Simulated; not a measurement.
# SiF4, PBE: a self-consistent calculation at fixed positions

Program: an electronic-structure code (development build), plane waves with its own PAW datasets. The cell matches entry 1010134 of the Crystallography Open Database, at 1.013 times its volume per atom.

## Input

Lengths are in Å, energies in eV and positions fractional. Keys for the starting density, mixing and convergence are left out.

```yaml
crystal:
  lattice:
    - [-2.716287, 2.716287, 2.716287]
    - [2.716287, -2.716287, 2.716287]
    - [2.716287, 2.716287, -2.716287]
  atoms:
    - { symbol: Si, position: [0.0, 0.0, 0.0] }
    - { symbol: F, position: [0.344, 0.344, 0.344] }
    - { symbol: F, position: [0.656, 0.0, 0.0] }
    - { symbol: F, position: [0.0, 0.0, 0.656] }
    - { symbol: F, position: [0.0, 0.656, 0.0] }
kpoints:
  mp_grid: { grid: [5, 5, 5], shift: [0.5, 0.5, 0.5] }
magnetization:
  spin_polarized: false
scf:
  occupations: { method: fermi_dirac }
  lower_state_search: "off"
hamiltonian:
  pseudopotentials: { kind: paw }
  xc: pbe
basis:
  ecutwfc: 420
```

## Result

- Free energy: -3873.7648 eV per cell, -774.7530 eV per atom (its zero depends on the PAW datasets)
- Energy extrapolated to zero smearing: -3873.7648 eV per cell
- Valence electrons: 32
- k-points at the start of the run: 10
- Spin: not polarised

Electrons near each atom are the smooth valence density's integral over a sphere (radii in Å: Si 1.40, F 0.96). The spheres may overlap, only waves up to 11 Å⁻¹ are summed, and the values aren't ionic charges.

| Atom | Electrons |
|---|---|
| Si 1 | 7.41 |
| F 2 | 6.77 |
| F 3 | 6.77 |
| F 4 | 6.77 |
| F 5 | 6.77 |

Long-wave Fourier components of the smooth valence density, as its integral over the cell times exp(-iG·r), in electrons:

| h k l | d, Å | Re | Im |
|---|---|---|---|
| 0 0 1 | 3.841 | 6.77 | 0.00 |
| 0 1 0 | 3.841 | 6.77 | 0.00 |
| 0 1 -1 | 3.841 | 6.77 | 0.00 |
| 1 0 0 | 3.841 | 6.77 | 0.00 |
| 1 0 -1 | 3.841 | 6.77 | 0.00 |
| 1 -1 0 | 3.841 | 6.77 | 0.00 |
| 1 1 -1 | 2.716 | -10.8 | 0.00 |
| 1 -1 1 | 2.716 | -10.8 | 0.00 |
| 1 -1 -1 | 2.716 | -10.8 | 0.00 |
| 0 2 -1 | 2.218 | -1.94 | -11.5 |
| 1 1 0 | 2.218 | -1.94 | 11.5 |
| 1 1 -2 | 2.218 | -1.94 | 11.5 |
| 2 0 -1 | 2.218 | -1.94 | -11.5 |
| 0 1 1 | 2.218 | -1.94 | 11.5 |

This state isn't known to be the ground state.
